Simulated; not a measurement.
# Mn2P2Li2, r2SCAN: a self-consistent calculation at fixed positions

Program: an electronic-structure code (development build), plane waves with its own PAW datasets. The cell matches entry 1534138 of the Crystallography Open Database, at 0.972 times its volume per atom.

## Input

Lengths are in Å, energies in eV and positions fractional. Keys for the starting density, mixing and convergence are left out.

```yaml
crystal:
  lattice:
    - [4.09329, 0.0, 0.0]
    - [0.0, 4.09329, 0.0]
    - [0.0, 0.0, 5.899765]
  atoms:
    - { symbol: Mn, position: [0.0, 0.0, 0.0] }
    - { symbol: Mn, position: [0.5, 0.5, 0.0] }
    - { symbol: P, position: [0.0, 0.5, 0.7638] }
    - { symbol: P, position: [0.5, 0.0, 0.2362] }
    - { symbol: Li, position: [0.0, 0.0, 0.5] }
    - { symbol: Li, position: [0.5, 0.5, 0.5] }
kpoints:
  mp_grid: { grid: [5, 5, 3], shift: [0.5, 0.5, 0.5] }
magnetization:
  spin_polarized: false
scf:
  occupations: { method: fermi_dirac }
  lower_state_search: "off"
hamiltonian:
  pseudopotentials: { kind: paw }
  xc: r2scan
basis:
  ecutwfc: 500
```

## Result

- Free energy: -9737.1638 eV per cell, -1622.8606 eV per atom (its zero depends on the PAW datasets)
- Energy extrapolated to zero smearing: -9737.0490 eV per cell
- Valence electrons: 46
- k-points at the start of the run: 12
- Spin: not polarised

Electrons near each atom are the smooth valence density's integral over a sphere (radii in Å: Mn 1.40, P 1.39, Li 1.40). The spheres may overlap, only waves up to 11 Å⁻¹ are summed, and the values aren't ionic charges.

| Atom | Electrons |
|---|---|
| Mn 1 | 14.38 |
| Mn 2 | 14.38 |
| P 3 | 4.63 |
| P 4 | 4.63 |
| Li 5 | 2.77 |
| Li 6 | 2.77 |

Long-wave Fourier components of the smooth valence density, as its integral over the cell times exp(-iG·r), in electrons:

| h k l | d, Å | Re | Im |
|---|---|---|---|
| 0 0 1 | 5.900 | 22.6 | 0.00 |
| 0 1 1 | 3.363 | 0.00 | -4.44 |
| 0 1 -1 | 3.363 | 0.00 | 4.44 |
| 1 0 1 | 3.363 | 0.00 | 4.44 |
| 1 0 -1 | 3.363 | 0.00 | -4.44 |
| 0 0 2 | 2.950 | 20.7 | 0.00 |
| 1 1 0 | 2.894 | 20.6 | 0.00 |
| 1 -1 0 | 2.894 | 20.6 | 0.00 |
| 1 1 1 | 2.599 | 15.2 | 0.00 |
| 1 1 -1 | 2.599 | 15.2 | 0.00 |
| 1 -1 1 | 2.599 | 15.2 | 0.00 |
| 1 -1 -1 | 2.599 | 15.2 | 0.00 |
| 0 1 2 | 2.393 | 0.00 | -0.30 |
| 0 1 -2 | 2.393 | 0.00 | 0.30 |

This state isn't known to be the ground state.
